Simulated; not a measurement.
# Pb2F4, PBE: a self-consistent calculation at fixed positions

Program: an electronic-structure code (development build), plane waves with its own PAW datasets. The cell is a slab in vacuum. It was generated, and needn't be a real material.

## Input

Lengths are in Å, energies in eV and positions fractional. Keys for the starting density, mixing and convergence are left out.

```yaml
crystal:
  lattice:
    - [3.964884, 0.0, 0.0]
    - [-2.139142, 3.556952, 0.0]
    - [0.0, 0.0, 21.64796083]
  atoms:
    - { symbol: Pb, position: [0.135051, 0.796076, 0.42432416] }
    - { symbol: Pb, position: [0.539515, 0.500655, 0.56854223] }
    - { symbol: F, position: [0.536256, 0.507127, 0.45960994] }
    - { symbol: F, position: [0.836784, 0.153245, 0.6188701] }
    - { symbol: F, position: [0.756219, 0.113384, 0.38112991] }
    - { symbol: F, position: [0.198427, 0.869986, 0.53472237] }
kpoints:
  mp_grid: { grid: [5, 5, 1], shift: [0.0, 0.0, 0.0] }
magnetization:
  spin_polarized: false
scf:
  occupations: { method: fermi_dirac }
hamiltonian:
  pseudopotentials: { kind: paw }
  xc: pbe
basis:
  ecutwfc: 420
efield:
  axis: 3
  dipole_correction: true
```

## Result

- Free energy: -27048.0592 eV per cell, -4508.0099 eV per atom (its zero depends on the PAW datasets)
- Energy extrapolated to zero smearing: -27048.0592 eV per cell
- Valence electrons: 56
- k-points at the start of the run: 13
- Spin: not polarised

Electrons near each atom are the smooth valence density's integral over a sphere (radii in Å: Pb 1.40, F 0.96). The spheres may overlap, only waves up to 11 Å⁻¹ are summed, and the values aren't ionic charges.

| Atom | Electrons |
|---|---|
| Pb 1 | 11.88 |
| Pb 2 | 11.82 |
| F 3 | 6.75 |
| F 4 | 6.64 |
| F 5 | 6.67 |
| F 6 | 6.72 |

Long-wave Fourier components of the smooth valence density, as its integral over the cell times exp(-iG·r), in electrons:

| h k l | d, Å | Re | Im |
|---|---|---|---|
| 0 0 1 | 21.648 | -48.5 | -0.78 |
| 0 0 2 | 10.824 | 29.4 | 1.15 |
| 0 0 3 | 7.216 | -6.81 | -0.90 |
| 0 0 4 | 5.412 | -10.7 | 0.09 |
| 0 0 5 | 4.330 | 18.3 | 0.99 |
| 0 0 6 | 3.608 | -16.8 | -1.97 |
| 0 1 0 | 3.557 | -0.06 | 4.10 |
| 1 -1 0 | 3.527 | 0.64 | -5.49 |
| 0 1 1 | 3.510 | 5.10 | -8.46 |
| 0 1 -1 | 3.510 | -2.00 | -2.29 |
| 1 -1 1 | 3.481 | -4.03 | 11.3 |
| 1 -1 -1 | 3.481 | 0.24 | 2.65 |
| 1 0 0 | 3.398 | -3.15 | 2.47 |
| 0 1 2 | 3.379 | -10.7 | 12.9 |

This state isn't known to be the ground state.
